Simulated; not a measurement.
# NCH5, PBE0: a self-consistent calculation at fixed positions

Program: an electronic-structure code (development build), plane waves with its own PAW datasets. The system is an isolated atom, molecule or cluster in a periodic box.

## Input

Lengths are in Å, energies in eV and positions fractional. Keys for the starting density, mixing and convergence are left out.

```yaml
crystal:
  lattice:
    - [13.023528, 0.0, 0.0]
    - [0.0, 13.681812, 0.0]
    - [0.0, 0.0, 13.560927]
  atoms:
    - { symbol: "N", position: [0.525588106, 0.539957439, 0.452048526] }
    - { symbol: C, position: [0.499894816, 0.472168445, 0.53312411] }
    - { symbol: H, position: [0.578770707, 0.505250338, 0.404536596] }
    - { symbol: H, position: [0.562408806, 0.59903767, 0.479299332] }
    - { symbol: H, position: [0.544684962, 0.488579421, 0.595463404] }
    - { symbol: H, position: [0.517140136, 0.40096233, 0.509031254] }
    - { symbol: H, position: [0.421229293, 0.477347837, 0.548754224] }
kpoints:
  mp_grid: { grid: [1, 1, 1], shift: [0, 0, 0] }
magnetization:
  spin_polarized: false
scf:
  occupations: { method: gaussian, width: 0.033 }
hamiltonian:
  pseudopotentials: { kind: paw }
  xc: pbe0
basis:
  ecutwfc: 420
```

## Result

- Free energy: -715.5149 eV per cell, -102.2164 eV per atom (its zero depends on the PAW datasets)
- Valence electrons: 14
- k-points at the start of the run: 1
- Spin: not polarised

Electrons near each atom are the smooth valence density's integral over a sphere (radii in Å: N 1.02, C 1.06, H 0.66). The spheres may overlap, only waves up to 11 Å⁻¹ are summed, and the values aren't ionic charges.

| Atom | Electrons |
|---|---|
| N 1 | 5.43 |
| C 2 | 4.82 |
| H 3 | 0.90 |
| H 4 | 0.99 |
| H 5 | 0.94 |
| H 6 | 0.94 |
| H 7 | 0.94 |

Long-wave Fourier components of the smooth valence density, as its integral over the cell times exp(-iG·r), in electrons:

| h k l | d, Å | Re | Im |
|---|---|---|---|
| 0 1 0 | 13.682 | -13.1 | 0.40 |
| 0 0 1 | 13.561 | -13.0 | -0.49 |
| 1 0 0 | 13.024 | -13.3 | 1.41 |
| 0 1 1 | 9.632 | 12.9 | 0.08 |
| 0 1 -1 | 9.632 | 11.4 | -0.79 |
| 1 1 0 | 9.433 | 12.1 | -1.65 |
| 1 -1 0 | 9.433 | 12.8 | -0.93 |
| 1 0 1 | 9.393 | 12.8 | -0.81 |
| 1 0 -1 | 9.393 | 11.9 | -1.71 |
| 1 1 1 | 7.744 | -12.3 | 1.15 |
| 1 1 -1 | 7.744 | -10.0 | 1.78 |
| 1 -1 1 | 7.744 | -11.6 | 0.36 |
| 1 -1 -1 | 7.744 | -12.2 | 1.32 |
| 0 2 0 | 6.841 | 10.8 | -0.74 |

This state isn't known to be the ground state.
